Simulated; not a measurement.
# S4Cl4Au6, LDA: a self-consistent calculation at fixed positions

Program: an electronic-structure code (development build), plane waves with its own PAW datasets. The cell is a known structure type with other elements put in, then strained and with its atoms displaced. It was generated, and needn't be a real material.

## Input

Lengths are in Å, energies in eV and positions fractional. Keys for the starting density, mixing and convergence are left out.

```yaml
crystal:
  lattice:
    - [-4.162096, 4.204364, 4.120169]
    - [4.161465, -4.251967, 4.16714]
    - [4.042051, 4.131922, -4.167771]
  atoms:
    - { symbol: S, position: [0.539917, 0.549442, 0.550575] }
    - { symbol: S, position: [0.51481, 0.002987, 0.95381] }
    - { symbol: S, position: [0.943705, 0.475709, 0.985791] }
    - { symbol: S, position: [0.999696, 0.959897, 0.50518] }
    - { symbol: Cl, position: [0.03069, 0.019553, 0.037678] }
    - { symbol: Cl, position: [0.493031, 0.995754, 0.469154] }
    - { symbol: Cl, position: [0.471297, 0.5116, 0.000433] }
    - { symbol: Cl, position: [0.980316, 0.440294, 0.46854] }
    - { symbol: Au, position: [0.255546, 0.54339, 0.298365] }
    - { symbol: Au, position: [0.751004, 0.949654, 0.202713] }
    - { symbol: Au, position: [0.305678, 0.259133, 0.542786] }
    - { symbol: Au, position: [0.193438, 0.74172, 0.938335] }
    - { symbol: Au, position: [0.553984, 0.297153, 0.246595] }
    - { symbol: Au, position: [0.947574, 0.193736, 0.762955] }
kpoints:
  mp_grid: { grid: [3, 3, 3], shift: [0.0, 0.0, 0.5] }
magnetization:
  spin_polarized: false
scf:
  occupations: { method: gaussian, width: 0.0802 }
  lower_state_search: "off"
hamiltonian:
  pseudopotentials: { kind: paw }
  xc: lda
basis:
  ecutwfc: 420
```

## Result

- Free energy: -84841.8952 eV per cell, -6060.1354 eV per atom (its zero depends on the PAW datasets)
- Energy extrapolated to zero smearing: -84841.8765 eV per cell
- Valence electrons: 166
- k-points at the start of the run: 14
- Spin: not polarised

Electrons near each atom are the smooth valence density's integral over a sphere (radii in Å: S 1.32, Cl 1.28, Au 1.40). The spheres may overlap, only waves up to 11 Å⁻¹ are summed, and the values aren't ionic charges.

| Atom | Electrons |
|---|---|
| S 1 | 5.72 |
| S 2 | 5.56 |
| S 3 | 5.69 |
| S 4 | 5.59 |
| Cl 5 | 6.11 |
| Cl 6 | 6.09 |
| Cl 7 | 6.10 |
| Cl 8 | 6.11 |
| Au 9 | 17.97 |
| Au 10 | 17.98 |
| Au 11 | 18.01 |
| Au 12 | 17.84 |
| Au 13 | 17.95 |
| Au 14 | 18.13 |

Long-wave Fourier components of the smooth valence density, as its integral over the cell times exp(-iG·r), in electrons:

| h k l | d, Å | Re | Im |
|---|---|---|---|
| 1 -1 0 | 5.932 | 1.00 | 22.9 |
| 0 1 -1 | 5.910 | 2.78 | 19.6 |
| 1 0 0 | 5.843 | -0.51 | -18.5 |
| 1 0 -1 | 5.830 | 1.96 | -19.3 |
| 0 1 0 | 5.828 | -0.60 | -22.0 |
| 0 0 1 | 5.762 | 1.03 | -21.0 |
| 1 -1 1 | 4.167 | -19.5 | -0.40 |
| 1 1 -1 | 4.144 | -17.5 | -2.27 |
| 1 -1 -1 | 4.101 | -20.3 | 1.84 |
| 1 -2 1 | 3.436 | -15.6 | -30.2 |
| 2 -1 0 | 3.410 | -13.5 | 26.6 |
| 0 2 -1 | 3.409 | -16.3 | 25.7 |
| 1 -2 0 | 3.401 | 13.4 | 26.4 |
| 2 -1 -1 | 3.389 | -12.1 | 30.8 |

This state isn't known to be the ground state.
